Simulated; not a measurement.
# Pb2Br2Cl2, PBE: a self-consistent calculation at fixed positions

Program: an electronic-structure code (development build), plane waves with its own PAW datasets. The cell is a known structure type with other elements put in, at an estimated volume. It was generated, and needn't be a real material.

## Input

Lengths are in Å, energies in eV and positions fractional. Keys for the starting density, mixing and convergence are left out.

```yaml
crystal:
  lattice:
    - [4.397136, 0.0, 0.0]
    - [0.0, 4.397136, 0.0]
    - [0.0, 0.0, 7.75143]
  atoms:
    - { symbol: Pb, position: [0.0, 0.5, 0.208] }
    - { symbol: Pb, position: [0.5, 0.0, 0.792] }
    - { symbol: Br, position: [0.0, 0.5, 0.65] }
    - { symbol: Br, position: [0.5, 0.0, 0.35] }
    - { symbol: Cl, position: [0.0, 0.0, 0.0] }
    - { symbol: Cl, position: [0.5, 0.5, 0.0] }
kpoints:
  mp_grid: { grid: [4, 4, 3], shift: [0.5, 0.5, 0.0] }
magnetization:
  spin_polarized: false
scf:
  occupations: { method: gaussian, width: 0.1645 }
  lower_state_search: "off"
hamiltonian:
  pseudopotentials: { kind: paw }
  xc: pbe
basis:
  ecutwfc: 420
```

## Result

- Free energy: -31543.1039 eV per cell, -5257.1840 eV per atom (its zero depends on the PAW datasets)
- Energy extrapolated to zero smearing: -31543.1039 eV per cell
- Valence electrons: 56
- k-points at the start of the run: 6
- Spin: not polarised

Electrons near each atom are the smooth valence density's integral over a sphere (radii in Å: Pb 1.40, Br 1.40, Cl 1.28). The spheres may overlap, only waves up to 11 Å⁻¹ are summed, and the values aren't ionic charges.

| Atom | Electrons |
|---|---|
| Pb 1 | 11.86 |
| Pb 2 | 11.86 |
| Br 3 | 6.06 |
| Br 4 | 6.06 |
| Cl 5 | 6.34 |
| Cl 6 | 6.34 |

Long-wave Fourier components of the smooth valence density, as its integral over the cell times exp(-iG·r), in electrons:

| h k l | d, Å | Re | Im |
|---|---|---|---|
| 0 0 1 | 7.751 | 11.8 | 0.00 |
| 0 0 2 | 3.876 | -9.20 | 0.00 |
| 0 1 1 | 3.825 | 0.00 | 10.9 |
| 0 1 -1 | 3.825 | 0.00 | -10.9 |
| 1 0 1 | 3.825 | 0.00 | -10.9 |
| 1 0 -1 | 3.825 | 0.00 | 10.9 |
| 1 1 0 | 3.109 | -14.1 | 0.00 |
| 1 -1 0 | 3.109 | -14.1 | 0.00 |
| 0 1 2 | 2.908 | 0.00 | 12.4 |
| 0 1 -2 | 2.908 | 0.00 | -12.4 |
| 1 0 2 | 2.908 | 0.00 | -12.4 |
| 1 0 -2 | 2.908 | 0.00 | 12.4 |
| 1 1 1 | 2.886 | 6.07 | 0.00 |
| 1 1 -1 | 2.886 | 6.07 | 0.00 |

This state isn't known to be the ground state.
